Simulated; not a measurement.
# Sb4Co4S4, a composed functional: a self-consistent calculation at fixed positions

Program: an electronic-structure code (development build), plane waves with its own PAW datasets. The cell is a crystal's, with a point defect. It was generated, and needn't be a real material.

## Input

Lengths are in Å, energies in eV and positions fractional. Keys for the starting density, mixing and convergence are left out.

```yaml
crystal:
  lattice:
    - [6.04237, 0.086336, 0.051456]
    - [0.085046, 5.931192, 0.043922]
    - [2.323882, 0.073827, 5.660199]
  atoms:
    - { symbol: Sb, position: [0.687039, 0.024278, 0.330033] }
    - { symbol: Co, position: [0.309658, 0.486703, 0.20244] }
    - { symbol: Co, position: [0.27394, 0.016156, 0.703364] }
    - { symbol: Co, position: [0.721297, 0.523134, 0.840289] }
    - { symbol: Co, position: [0.128349, 0.157374, 0.141525] }
    - { symbol: Sb, position: [0.869304, 0.637733, 0.36042] }
    - { symbol: Sb, position: [0.85396, 0.868171, 0.85367] }
    - { symbol: Sb, position: [0.168362, 0.374728, 0.61323] }
    - { symbol: S, position: [0.666653, 0.152418, 0.648733] }
    - { symbol: S, position: [0.360565, 0.647149, 0.845886] }
    - { symbol: S, position: [0.353857, 0.824157, 0.379604] }
    - { symbol: S, position: [0.629135, 0.336529, 0.211795] }
kpoints:
  mp_grid: { grid: [3, 3, 3], shift: [0.0, 0.0, 0.0] }
magnetization:
  spin_polarized: false
scf:
  occupations: { method: tetrahedron }
  lower_state_search: "off"
hamiltonian:
  pseudopotentials: { kind: paw }
  xc: { exchange: b88, correlation: vwn5 }
basis:
  ecutwfc: 420
```

## Result

- Free energy: -50586.4848 eV per cell, -4215.5404 eV per atom (its zero depends on the PAW datasets)
- Valence electrons: 152
- k-points at the start of the run: 14
- Spin: not polarised

Electrons near each atom are the smooth valence density's integral over a sphere (radii in Å: Sb 1.40, Co 1.39, S 1.32). The spheres may overlap, only waves up to 11 Å⁻¹ are summed, and the values aren't ionic charges.

| Atom | Electrons |
|---|---|
| Sb 1 | 14.31 |
| Co 2 | 17.30 |
| Co 3 | 17.22 |
| Co 4 | 17.09 |
| Co 5 | 16.34 |
| Sb 6 | 13.25 |
| Sb 7 | 13.37 |
| Sb 8 | 13.29 |
| S 9 | 5.81 |
| S 10 | 5.43 |
| S 11 | 5.65 |
| S 12 | 6.00 |

Long-wave Fourier components of the smooth valence density, as its integral over the cell times exp(-iG·r), in electrons:

| h k l | d, Å | Re | Im |
|---|---|---|---|
| 0 1 0 | 5.929 | -3.42 | -5.44 |
| 0 0 1 | 5.640 | -0.20 | -1.49 |
| 1 0 0 | 5.569 | 5.95 | -5.87 |
| 1 0 1 | 5.063 | -1.92 | 4.05 |
| 0 1 1 | 4.116 | -13.8 | 6.91 |
| 1 1 0 | 4.102 | -17.3 | -3.13 |
| 0 1 -1 | 4.057 | 2.39 | -6.45 |
| 1 -1 0 | 4.018 | 24.2 | -1.41 |
| 1 1 1 | 3.912 | 38.5 | -11.4 |
| 1 -1 1 | 3.791 | 48.2 | -1.57 |
| 1 0 -1 | 3.364 | 6.78 | 2.69 |
| 1 0 2 | 3.034 | -47.6 | 2.35 |
| 2 0 1 | 3.000 | -2.44 | -12.2 |
| 0 2 0 | 2.965 | 33.7 | -10.0 |

This state isn't known to be the ground state.
